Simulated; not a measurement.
# Y2Si2Al2Tl2Br2, PBE: a self-consistent calculation at fixed positions

Program: an electronic-structure code (development build), plane waves with its own PAW datasets. The cell is a stack of two films. It was generated, and needn't be a real material.

## Input

Lengths are in Å, energies in eV and positions fractional. Keys for the starting density, mixing and convergence are left out.

```yaml
crystal:
  lattice:
    - [3.916934, 0.043857, -0.002634]
    - [-0.062348, -5.454397, 0.010777]
    - [-0.007644, -0.022001, 11.683193]
  atoms:
    - { symbol: "Y", position: [0.387793, 0.051026, 0.21117] }
    - { symbol: "Y", position: [0.902689, 0.55661, 0.327409] }
    - { symbol: Si, position: [0.893806, 0.053958, 0.391995] }
    - { symbol: Si, position: [0.420091, 0.526196, 0.133526] }
    - { symbol: Al, position: [0.895981, 0.299838, 0.043243] }
    - { symbol: Al, position: [0.922276, 0.78691, 0.037346] }
    - { symbol: Tl, position: [0.542435, 0.992444, 0.609753] }
    - { symbol: Tl, position: [0.553212, 0.505163, 0.845084] }
    - { symbol: Br, position: [0.053324, 0.489738, 0.610882] }
    - { symbol: Br, position: [0.033676, 0.999663, 0.846308] }
kpoints:
  mp_grid: { grid: [5, 4, 2], shift: [0.5, 0.0, 0.0] }
magnetization:
  spin_polarized: false
scf:
  occupations: { method: fermi_dirac }
  lower_state_search: "off"
hamiltonian:
  pseudopotentials: { kind: paw }
  xc: pbe
basis:
  ecutwfc: 420
```

## Result

- Free energy: -38501.7317 eV per cell, -3850.1732 eV per atom (its zero depends on the PAW datasets)
- Energy extrapolated to zero smearing: -38501.6554 eV per cell
- Valence electrons: 76
- k-points at the start of the run: 22
- Spin: not polarised

Electrons near each atom are the smooth valence density's integral over a sphere (radii in Å: Y 1.40, Si 1.40, Al 1.40, Tl 1.40, Br 1.40). The spheres may overlap, only waves up to 11 Å⁻¹ are summed, and the values aren't ionic charges.

| Atom | Electrons |
|---|---|
| Y 1 | 9.00 |
| Y 2 | 8.87 |
| Si 3 | 3.20 |
| Si 4 | 3.47 |
| Al 5 | 2.15 |
| Al 6 | 2.09 |
| Tl 7 | 11.18 |
| Tl 8 | 11.23 |
| Br 9 | 6.03 |
| Br 10 | 6.10 |

Long-wave Fourier components of the smooth valence density, as its integral over the cell times exp(-iG·r), in electrons:

| h k l | d, Å | Re | Im |
|---|---|---|---|
| 0 0 1 | 11.683 | -1.46 | 2.13 |
| 0 0 2 | 5.842 | -11.8 | 0.16 |
| 0 1 0 | 5.453 | -0.12 | 0.27 |
| 0 1 1 | 4.949 | -5.70 | -2.34 |
| 0 1 -1 | 4.934 | -4.31 | 0.67 |
| 0 1 2 | 3.994 | -1.22 | -12.8 |
| 0 1 -2 | 3.979 | 3.21 | 13.5 |
| 1 0 0 | 3.916 | -6.50 | 3.87 |
| 0 0 3 | 3.894 | -3.16 | 15.7 |
| 1 0 -1 | 3.715 | -0.55 | 3.48 |
| 1 0 1 | 3.712 | -5.63 | -9.01 |
| 1 0 -2 | 3.255 | 9.50 | -6.21 |
| 1 0 2 | 3.251 | -3.15 | 9.80 |
| 1 -1 0 | 3.216 | -4.36 | -7.03 |

This state isn't known to be the ground state.
